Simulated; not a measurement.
# Ca4O4, PBE: a self-consistent calculation at fixed positions

Program: an electronic-structure code (development build), plane waves with its own PAW datasets. The cell is strained, with displaced atoms. It was generated, and needn't be a real material.

## Input

Lengths are in Å, energies in eV and positions fractional. Keys for the starting density, mixing and convergence are left out.

```yaml
crystal:
  lattice:
    - [-2.44679, 0.002334, 2.403561]
    - [2.325124, -4.790818, 2.277227]
    - [2.379032, 4.849394, 2.340469]
  atoms:
    - { symbol: Ca, position: [0.062138, 0.005618, 0.98529] }
    - { symbol: Ca, position: [0.042645, 0.529849, 0.512754] }
    - { symbol: Ca, position: [0.412436, 0.013342, 0.520738] }
    - { symbol: Ca, position: [0.579677, 0.459258, 0.951847] }
    - { symbol: O, position: [0.98884, 0.21555, 0.74303] }
    - { symbol: O, position: [0.982352, 0.713376, 0.203675] }
    - { symbol: O, position: [0.597293, 0.178782, 0.266965] }
    - { symbol: O, position: [0.476405, 0.7637, 0.72558] }
kpoints:
  mp_grid: { grid: [5, 4, 4], shift: [0.5, 0.5, 0.5] }
magnetization:
  spin_polarized: false
scf:
  occupations: { method: fermi_dirac }
  lower_state_search: "off"
hamiltonian:
  pseudopotentials: { kind: paw }
  xc: pbe
basis:
  ecutwfc: 420
```

## Result

- Free energy: -9547.9958 eV per cell, -1193.4995 eV per atom (its zero depends on the PAW datasets)
- Energy extrapolated to zero smearing: -9547.9958 eV per cell
- Valence electrons: 64
- k-points at the start of the run: 40
- Spin: not polarised

Electrons near each atom are the smooth valence density's integral over a sphere (radii in Å: Ca 1.40, O 0.95). The spheres may overlap, only waves up to 11 Å⁻¹ are summed, and the values aren't ionic charges.

| Atom | Electrons |
|---|---|
| Ca 1 | 8.83 |
| Ca 2 | 8.74 |
| Ca 3 | 9.03 |
| Ca 4 | 8.86 |
| O 5 | 5.79 |
| O 6 | 5.63 |
| O 7 | 5.64 |
| O 8 | 5.74 |

Long-wave Fourier components of the smooth valence density, as its integral over the cell times exp(-iG·r), in electrons:

| h k l | d, Å | Re | Im |
|---|---|---|---|
| 0 0 1 | 5.485 | -0.39 | 4.89 |
| 0 1 0 | 5.396 | 3.32 | -0.93 |
| 0 1 -1 | 4.819 | -1.04 | -0.78 |
| 1 0 0 | 3.429 | 1.89 | -1.31 |
| 0 1 1 | 3.295 | 0.30 | -1.43 |
| 1 0 -1 | 2.926 | -1.31 | 6.43 |
| 1 -1 0 | 2.915 | -5.69 | -6.36 |
| 0 1 -2 | 2.908 | -6.57 | 1.49 |
| 1 0 1 | 2.889 | 5.36 | 3.02 |
| 1 1 0 | 2.874 | 1.30 | -3.89 |
| 0 2 -1 | 2.868 | 4.32 | 3.65 |
| 1 -1 1 | 2.796 | 5.48 | 0.09 |
| 1 1 -1 | 2.792 | 1.27 | -5.01 |
| 0 0 2 | 2.743 | 3.54 | -1.37 |

This state isn't known to be the ground state.
